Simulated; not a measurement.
# Cu2Dy, PBE: a self-consistent calculation at fixed positions

Program: an electronic-structure code (development build), plane waves with its own PAW datasets. The cell is a known structure type with other elements put in, at an estimated volume. It was generated, and needn't be a real material.

## Input

Lengths are in Å, energies in eV and positions fractional. Keys for the starting density, mixing and convergence are left out.

```yaml
crystal:
  lattice:
    - [0.0, 3.98163341, 0.0]
    - [3.98163341, 0.0, 0.0]
    - [1.9908162, 1.9908162, -4.84849046]
  atoms:
    - { symbol: Cu, position: [0.75, 0.25, 0.5], spin: 1.0 }
    - { symbol: Cu, position: [0.25, 0.75, 0.5], spin: 1.0 }
    - { symbol: Dy, position: [0.0, 0.0, 0.0], spin: 5.0 }
kpoints:
  mp_grid: { grid: [5, 5, 4], shift: [0.5, 0.5, 0.5] }
magnetization:
  spin_polarized: true
scf:
  occupations: { method: fermi_dirac }
hamiltonian:
  pseudopotentials: { kind: paw }
  xc: pbe
basis:
  ecutwfc: 420
```

## Result

- Free energy: -23855.0219 eV per cell, -7951.6740 eV per atom (its zero depends on the PAW datasets)
- Energy extrapolated to zero smearing: -23854.9228 eV per cell
- Valence electrons: 58
- k-points at the start of the run: 50 (the crystal's symmetry wasn't imposed)
- Spin: collinear
- Total spin moment of the cell: about 4.8 μB

Electrons near each atom are the smooth valence density's integral over a sphere (radii in Å: Cu 1.40, Dy 1.40). The spheres may overlap, only waves up to 11 Å⁻¹ are summed, and the values aren't ionic charges. The spin moments are the program's own, from other spheres that don't overlap.

| Atom | Electrons | Spin moment, μB |
|---|---|---|
| Cu 1 | 18.15 | 0.01 |
| Cu 2 | 18.15 | 0.01 |
| Dy 3 | 17.71 | 4.59 |

Long-wave Fourier components of the smooth valence density, as the integral over the cell of the density times exp(-iG·r), in electrons:

| h k l | d, Å | Re | Im |
|---|---|---|---|
| 0 0 1 | 4.848 | -17.9 | 0.00 |
| 0 1 0 | 3.683 | 14.2 | 0.00 |
| 1 0 0 | 3.683 | 14.2 | 0.00 |
| 0 1 1 | 3.683 | 14.2 | 0.00 |
| 1 0 1 | 3.683 | 14.2 | 0.00 |
| 1 -1 0 | 2.815 | -16.0 | 0.00 |
| 1 1 1 | 2.815 | -16.0 | 0.00 |
| 0 1 -1 | 2.510 | 11.0 | 0.00 |
| 1 0 -1 | 2.510 | 11.0 | 0.00 |
| 0 1 2 | 2.510 | 11.0 | 0.00 |
| 1 0 2 | 2.510 | 11.0 | 0.00 |
| 1 1 0 | 2.435 | 36.8 | 0.00 |
| 1 -1 1 | 2.435 | 36.8 | 0.00 |
| 1 -1 -1 | 2.435 | 36.8 | 0.00 |

This state isn't known to be the ground state. An open f shell has many self-consistent states, and a run often ends in a higher one.
